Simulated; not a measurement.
# O4CaGeLi2, a composed functional: a self-consistent calculation at fixed positions

Program: an electronic-structure code (development build), plane waves with its own PAW datasets. The cell is strained, with displaced atoms. It was generated, and needn't be a real material.

## Input

Lengths are in Å, energies in eV and positions fractional. Keys for the starting density, mixing and convergence are left out.

```yaml
crystal:
  lattice:
    - [-2.586023, 2.542799, 3.233985]
    - [2.466614, -2.521975, 3.124669]
    - [2.559373, 2.495325, -3.217752]
  atoms:
    - { symbol: O, position: [0.353124, 0.389977, 0.436864] }
    - { symbol: O, position: [0.68285, 0.065158, 0.047381] }
    - { symbol: O, position: [0.980861, 0.963633, 0.62527] }
    - { symbol: O, position: [0.075761, 0.65106, 0.011071] }
    - { symbol: Ca, position: [0.509804, 0.4641, 0.004657] }
    - { symbol: Ge, position: [0.980023, 0.99703, 0.010032] }
    - { symbol: Li, position: [0.744142, 0.235186, 0.503735] }
    - { symbol: Li, position: [0.215787, 0.725371, 0.460437] }
kpoints:
  mp_grid: { grid: [5, 5, 5], shift: [0.0, 0.5, 0.5] }
magnetization:
  spin_polarized: false
scf:
  occupations: { method: methfessel_paxton, width: 0.0606 }
  lower_state_search: "off"
hamiltonian:
  pseudopotentials: { kind: paw }
  xc: { exchange: r2scan, correlation: pbe }
basis:
  ecutwfc: 500
```

## Result

- Free energy: -8817.1730 eV per cell, -1102.1466 eV per atom (its zero depends on the PAW datasets)
- Energy extrapolated to zero smearing: -8817.1730 eV per cell
- Valence electrons: 54
- k-points at the start of the run: 63
- Spin: not polarised

Electrons near each atom are the smooth valence density's integral over a sphere (radii in Å: O 0.95, Ca 1.40, Ge 1.40, Li 1.40). The spheres may overlap, only waves up to 11 Å⁻¹ are summed, and the values aren't ionic charges.

| Atom | Electrons |
|---|---|
| O 1 | 5.81 |
| O 2 | 6.01 |
| O 3 | 5.83 |
| O 4 | 5.85 |
| Ca 5 | 8.62 |
| Ge 6 | 15.48 |
| Li 7 | 3.98 |
| Li 8 | 4.54 |

Long-wave Fourier components of the smooth valence density, as the integral over the cell of the density times exp(-iG·r), in electrons:

| h k l | d, Å | Re | Im |
|---|---|---|---|
| 1 0 -1 | 4.014 | 6.61 | 2.61 |
| 1 0 0 | 3.960 | 8.83 | 0.57 |
| 0 1 -1 | 3.936 | 7.81 | -0.31 |
| 0 1 0 | 3.871 | 6.70 | -1.31 |
| 1 -1 0 | 3.576 | 14.0 | 1.00 |
| 0 0 1 | 3.539 | 14.2 | -1.51 |
| 1 1 -1 | 3.178 | 5.32 | 2.99 |
| 1 -1 1 | 2.519 | 4.97 | 1.91 |
| 1 -1 -1 | 2.512 | 2.31 | -2.38 |
| 2 0 -1 | 2.413 | 14.3 | -11.1 |
| 1 1 -2 | 2.390 | 13.8 | 16.6 |
| 0 2 -1 | 2.340 | 14.5 | -8.88 |
| 1 1 0 | 2.339 | 18.5 | 15.2 |
| 2 -1 -1 | 2.152 | 0.28 | -0.30 |

This state isn't known to be the ground state.
